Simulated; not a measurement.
# ErS4, a composed functional: a self-consistent calculation at fixed positions

Program: an electronic-structure code (development build), plane waves with its own PAW datasets. The system is an isolated atom, molecule or cluster in a periodic box.

## Input

Lengths are in Å, energies in eV and positions fractional. Keys for the starting density, mixing and convergence are left out.

```yaml
crystal:
  lattice:
    - [15.115781, 0.0, 0.0]
    - [0.0, 14.590095, 0.0]
    - [0.0, 0.0, 15.149985]
  atoms:
    - { symbol: Er, position: [0.484064265, 0.494625167, 0.482740688] }
    - { symbol: S, position: [0.364111364, 0.622769584, 0.49439064] }
    - { symbol: S, position: [0.635888636, 0.568870357, 0.444915222] }
    - { symbol: S, position: [0.439521177, 0.377230416, 0.363289309] }
    - { symbol: S, position: [0.494370945, 0.411183281, 0.636710691] }
kpoints:
  mp_grid: { grid: [1, 1, 1], shift: [0.0, 0.0, 0.0] }
magnetization:
  spin_polarized: false
scf:
  occupations: { method: fermi_dirac }
  lower_state_search: "off"
hamiltonian:
  pseudopotentials: { kind: paw }
  xc: { exchange: { rpw86: 0.43, pbe: 0.57 }, correlation: pbe }
basis:
  ecutwfc: 420
```

## Result

- Free energy: -15743.3506 eV per cell, -3148.6701 eV per atom (its zero depends on the PAW datasets)
- Energy extrapolated to zero smearing: -15742.9369 eV per cell
- Valence electrons: 46
- k-points at the start of the run: 1
- Spin: not polarised

Electrons near each atom are the smooth valence density's integral over a sphere (radii in Å: Er 1.40, S 1.32). The spheres may overlap, only waves up to 11 Å⁻¹ are summed, and the values aren't ionic charges.

| Atom | Electrons |
|---|---|
| Er 1 | 19.97 |
| S 2 | 4.93 |
| S 3 | 4.93 |
| S 4 | 4.94 |
| S 5 | 4.91 |

Long-wave Fourier components of the smooth valence density, as its integral over the cell times exp(-iG·r), in electrons:

| h k l | d, Å | Re | Im |
|---|---|---|---|
| 0 0 1 | 15.150 | -40.1 | -4.49 |
| 1 0 0 | 15.116 | -40.1 | -4.51 |
| 0 1 0 | 14.590 | -39.8 | -1.36 |
| 1 0 1 | 10.700 | 34.6 | 7.15 |
| 1 0 -1 | 10.700 | 35.3 | 0.49 |
| 0 1 1 | 10.509 | 35.4 | 2.61 |
| 0 1 -1 | 10.509 | 35.1 | -4.52 |
| 1 1 0 | 10.498 | 34.7 | 6.14 |
| 1 -1 0 | 10.498 | 35.7 | -0.28 |
| 1 1 1 | 8.629 | -31.3 | -4.60 |
| 1 1 -1 | 8.629 | -31.3 | -2.33 |
| 1 -1 1 | 8.629 | -30.9 | -5.67 |
| 1 -1 -1 | 8.629 | -31.0 | 2.58 |
| 0 0 2 | 7.575 | 27.3 | 8.06 |

This state isn't known to be the ground state.
